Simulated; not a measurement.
# Ba2F2Zn2Sb2, PBE: a self-consistent calculation at fixed positions

Program: an electronic-structure code (development build), plane waves with its own PAW datasets. The cell matches entry 7203813 of the Crystallography Open Database, at 1.039 times its volume per atom.

## Input

Lengths are in Å, energies in eV and positions fractional. Keys for the starting density, mixing and convergence are left out.

```yaml
crystal:
  lattice:
    - [4.495719, 0.0, 0.0]
    - [0.0, 4.495719, 0.0]
    - [0.0, 0.0, 9.90531]
  atoms:
    - { symbol: Ba, position: [0.75, 0.75, 0.35079], spin: 0.125 }
    - { symbol: Ba, position: [0.25, 0.25, 0.64921], spin: 0.125 }
    - { symbol: F, position: [0.25, 0.75, 0.5], spin: 0.125 }
    - { symbol: F, position: [0.75, 0.25, 0.5], spin: 0.125 }
    - { symbol: Zn, position: [0.25, 0.75, 0.0], spin: 0.125 }
    - { symbol: Zn, position: [0.75, 0.25, 0.0], spin: 0.125 }
    - { symbol: Sb, position: [0.25, 0.25, 0.16604], spin: 0.125 }
    - { symbol: Sb, position: [0.75, 0.75, 0.83396], spin: 0.125 }
kpoints:
  mp_grid: { grid: [4, 4, 2], shift: [0.0, 0.0, 0.0] }
magnetization:
  spin_polarized: true
scf:
  occupations: { method: fermi_dirac, width: 0.0303 }
hamiltonian:
  pseudopotentials: { kind: paw }
  xc: pbe
basis:
  ecutwfc: 420
total_charge: -1.0
```

## Result

- Free energy: -33121.9956 eV per cell, -4140.2494 eV per atom (its zero depends on the PAW datasets)
- Energy extrapolated to zero smearing: -33121.9896 eV per cell
- Valence electrons: 89
- k-points at the start of the run: 12
- Spin: collinear, with every site's spin moment under 0.01 μB

Electrons near each atom are the smooth valence density's integral over a sphere (radii in Å: Ba 1.40, F 0.96, Zn 1.40, Sb 1.40). The spheres may overlap, only waves up to 11 Å⁻¹ are summed, and the values aren't ionic charges.

| Atom | Electrons |
|---|---|
| Ba 1 | 7.40 |
| Ba 2 | 7.40 |
| F 3 | 6.71 |
| F 4 | 6.71 |
| Zn 5 | 11.23 |
| Zn 6 | 11.23 |
| Sb 7 | 13.24 |
| Sb 8 | 13.24 |

Long-wave Fourier components of the smooth valence density, as its integral over the cell times exp(-iG·r), in electrons:

| h k l | d, Å | Re | Im |
|---|---|---|---|
| 0 0 1 | 9.905 | 13.2 | 0.00 |
| 0 0 2 | 4.953 | 17.7 | 0.00 |
| 0 1 1 | 4.094 | -10.6 | 0.00 |
| 0 1 -1 | 4.094 | 10.6 | 0.00 |
| 1 0 1 | 4.094 | -10.6 | 0.00 |
| 1 0 -1 | 4.094 | 10.6 | 0.00 |
| 0 1 2 | 3.329 | -24.6 | 0.00 |
| 0 1 -2 | 3.329 | 24.6 | 0.00 |
| 1 0 2 | 3.329 | -24.6 | 0.00 |
| 1 0 -2 | 3.329 | 24.6 | 0.00 |
| 0 0 3 | 3.302 | -5.51 | 0.00 |
| 1 1 0 | 3.179 | 2.60 | 0.00 |
| 1 -1 0 | 3.179 | -2.60 | 0.00 |
| 1 1 1 | 3.027 | 0.99 | 0.00 |

This state isn't known to be the ground state.
